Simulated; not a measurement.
# La2Bi2, PBE: a self-consistent calculation at fixed positions

Program: an electronic-structure code (development build), plane waves with its own PAW datasets. The cell is a crystal's, with a point defect. It was generated, and needn't be a real material.

## Input

Lengths are in Å, energies in eV and positions fractional. Keys for the starting density, mixing and convergence are left out.

```yaml
crystal:
  lattice:
    - [-3.186327, 6.789707, 3.272076]
    - [3.198965, 0.085046, 3.114622]
    - [3.153813, 3.313498, 0.130198]
  atoms:
    - { symbol: La, position: [0.998444, 0.00925, 0.978439] }
    - { symbol: Bi, position: [0.488891, 0.498538, 0.0107] }
    - { symbol: Bi, position: [0.248651, 0.756413, 0.505535] }
    - { symbol: La, position: [0.740164, 0.244879, 0.509826] }
kpoints:
  mp_grid: { grid: [3, 5, 5], shift: [0.5, 0.0, 0.5] }
magnetization:
  spin_polarized: false
scf:
  occupations: { method: fermi_dirac }
  lower_state_search: "off"
hamiltonian:
  pseudopotentials: { kind: paw }
  xc: pbe
basis:
  ecutwfc: 420
```

## Result

- Free energy: -37292.7217 eV per cell, -9323.1804 eV per atom (its zero depends on the PAW datasets)
- Energy extrapolated to zero smearing: -37292.6253 eV per cell
- Valence electrons: 52
- k-points at the start of the run: 38
- Spin: not polarised

Electrons near each atom are the smooth valence density's integral over a sphere (radii in Å: La 1.40, Bi 1.40). The spheres may overlap, only waves up to 11 Å⁻¹ are summed, and the values aren't ionic charges.

| Atom | Electrons |
|---|---|
| La 1 | 8.40 |
| Bi 2 | 12.94 |
| Bi 3 | 12.94 |
| La 4 | 8.39 |

Long-wave Fourier components of the smooth valence density, as its integral over the cell times exp(-iG·r), in electrons:

| h k l | d, Å | Re | Im |
|---|---|---|---|
| 1 0 0 | 7.517 | -4.60 | -5.04 |
| 1 0 1 | 3.874 | -4.01 | 5.03 |
| 0 1 1 | 3.860 | -4.86 | -3.22 |
| 1 1 1 | 3.773 | 0.00 | 1.06 |
| 2 0 0 | 3.758 | -0.04 | 0.50 |
| 0 1 0 | 3.712 | -3.70 | 3.85 |
| 1 -1 0 | 3.642 | -0.01 | 0.29 |
| 0 0 1 | 3.572 | -0.05 | 0.72 |
| 2 0 1 | 3.327 | 26.8 | 1.48 |
| 1 -1 -1 | 3.173 | 25.3 | 1.87 |
| 1 1 0 | 3.084 | 24.4 | 0.57 |
| 2 1 1 | 3.031 | -3.12 | 3.72 |
| 2 -1 0 | 2.966 | -3.94 | 3.18 |
| 1 0 -1 | 2.823 | -3.66 | 2.38 |

This state isn't known to be the ground state.
